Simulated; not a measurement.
# O2Cl2Ti2, PBEsol: a self-consistent calculation at fixed positions

Program: an electronic-structure code (development build), plane waves with its own PAW datasets. The cell is strained, with displaced atoms. It was generated, and needn't be a real material.

## Input

Lengths are in Å, energies in eV and positions fractional. Keys for the starting density, mixing and convergence are left out.

```yaml
crystal:
  lattice:
    - [3.825024, -0.007447, 0.069556]
    - [-0.006611, 3.538094, -0.002637]
    - [0.147803, -0.006312, 8.232705]
  atoms:
    - { symbol: O, position: [0.782259, 0.734537, 0.931266] }
    - { symbol: O, position: [0.232222, 0.296206, 0.057275] }
    - { symbol: Cl, position: [0.268148, 0.249293, 0.654311] }
    - { symbol: Cl, position: [0.789647, 0.748568, 0.31882] }
    - { symbol: Ti, position: [0.297713, 0.773721, 0.863723] }
    - { symbol: Ti, position: [0.714141, 0.277563, 0.09421] }
kpoints:
  mp_grid: { grid: [5, 5, 3], shift: [0.0, 0.0, 0.5] }
magnetization:
  spin_polarized: false
scf:
  occupations: { method: gaussian, width: 0.0155 }
  lower_state_search: "off"
hamiltonian:
  pseudopotentials: { kind: paw }
  xc: pbesol
basis:
  ecutwfc: 420
```

## Result

- Free energy: -8199.0199 eV per cell, -1366.5033 eV per atom (its zero depends on the PAW datasets)
- Energy extrapolated to zero smearing: -8199.0191 eV per cell
- Valence electrons: 50
- k-points at the start of the run: 38
- Spin: not polarised

Electrons near each atom are the smooth valence density's integral over a sphere (radii in Å: O 0.95, Cl 1.28, Ti 1.40). The spheres may overlap, only waves up to 11 Å⁻¹ are summed, and the values aren't ionic charges.

| Atom | Electrons |
|---|---|
| O 1 | 5.69 |
| O 2 | 5.69 |
| Cl 3 | 6.19 |
| Cl 4 | 6.16 |
| Ti 5 | 11.05 |
| Ti 6 | 11.24 |

Long-wave Fourier components of the smooth valence density, as its integral over the cell times exp(-iG·r), in electrons:

| h k l | d, Å | Re | Im |
|---|---|---|---|
| 0 0 1 | 8.229 | 20.6 | 1.97 |
| 0 0 2 | 4.114 | 4.38 | 0.32 |
| 1 0 0 | 3.823 | -2.20 | -0.06 |
| 0 1 0 | 3.538 | -2.12 | 0.22 |
| 1 0 1 | 3.516 | 11.8 | -0.04 |
| 1 0 -1 | 3.420 | -15.1 | 3.74 |
| 0 1 -1 | 3.252 | 4.58 | -2.63 |
| 0 1 1 | 3.249 | -8.63 | 1.24 |
| 1 0 2 | 2.853 | 1.65 | 2.82 |
| 1 0 -2 | 2.752 | -1.37 | 1.55 |
| 0 0 3 | 2.743 | 2.01 | -1.05 |
| 0 1 -2 | 2.684 | 21.4 | -6.98 |
| 0 1 2 | 2.681 | -24.7 | -2.04 |
| 1 -1 0 | 2.602 | 0.67 | -2.20 |

This state isn't known to be the ground state.
